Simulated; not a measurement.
# Li4Ca2, a composed functional: a self-consistent calculation at fixed positions

Program: an electronic-structure code (development build), plane waves with its own PAW datasets. The cell is strained, with displaced atoms. It was generated, and needn't be a real material.

## Input

Lengths are in Å, energies in eV and positions fractional. Keys for the starting density, mixing and convergence are left out.

```yaml
crystal:
  lattice:
    - [0.089463, 4.496618, 4.431623]
    - [4.376758, 0.231508, 4.289578]
    - [4.517256, 4.49507, 0.09101]
  atoms:
    - { symbol: Li, position: [0.659365, 0.601974, 0.60046] }
    - { symbol: Li, position: [0.152836, 0.660471, 0.604893] }
    - { symbol: Li, position: [0.652544, 0.649136, 0.08057] }
    - { symbol: Li, position: [0.611448, 0.138493, 0.617346] }
    - { symbol: Ca, position: [0.029146, 0.964086, 0.012883] }
    - { symbol: Ca, position: [0.251098, 0.257974, 0.257285] }
kpoints:
  mp_grid: { grid: [2, 2, 2], shift: [0, 0, 0] }
magnetization:
  spin_polarized: false
scf:
  occupations: { method: gaussian, width: 0.0144 }
hamiltonian:
  pseudopotentials: { kind: paw }
  xc:
    exchange: pbe
    correlation: pbe
    exx: { coeff: 0.217, omega: 0.302 }
basis:
  ecutwfc: 420
```

## Result

The hybrid ran on the mesh above. Its free energy and density were then corrected to a 4×4×4 mesh, by adding the change that a PBE run showed between the two meshes.

- Free energy: -4453.8588 eV per cell, -742.3098 eV per atom (its zero depends on the PAW datasets)
- Valence electrons: 32
- k-points at the start of the run: 8
- Spin: not polarised

Electrons near each atom are the smooth valence density's integral over a sphere (radii in Å: Li 1.40, Ca 1.40). The spheres may overlap, only waves up to 11 Å⁻¹ are summed, and the values aren't ionic charges.

| Atom | Electrons |
|---|---|
| Li 1 | 2.50 |
| Li 2 | 2.50 |
| Li 3 | 2.49 |
| Li 4 | 2.48 |
| Ca 5 | 8.30 |
| Ca 6 | 8.30 |

Long-wave Fourier components of the smooth valence density, as its integral over the cell times exp(-iG·r), in electrons:

| h k l | d, Å | Re | Im |
|---|---|---|---|
| 1 1 1 | 5.197 | 4.58 | 4.65 |
| 1 0 0 | 5.061 | 4.35 | -5.49 |
| 0 0 1 | 5.053 | 3.75 | -4.93 |
| 0 1 0 | 4.843 | 3.88 | -2.25 |
| 0 1 1 | 4.397 | 0.20 | 1.84 |
| 1 0 1 | 4.371 | -0.20 | -1.47 |
| 1 1 0 | 4.310 | -0.01 | 0.65 |
| 1 1 2 | 3.185 | 11.5 | -2.43 |
| 2 1 1 | 3.155 | 11.4 | -1.05 |
| 1 0 -1 | 3.100 | 11.5 | 0.38 |
| 1 2 1 | 3.057 | 10.9 | -1.33 |
| 1 -1 0 | 3.021 | 10.6 | -3.00 |
| 0 1 -1 | 2.989 | 10.8 | 1.97 |
| 2 1 2 | 2.711 | 5.94 | -9.39 |

This state isn't known to be the ground state.
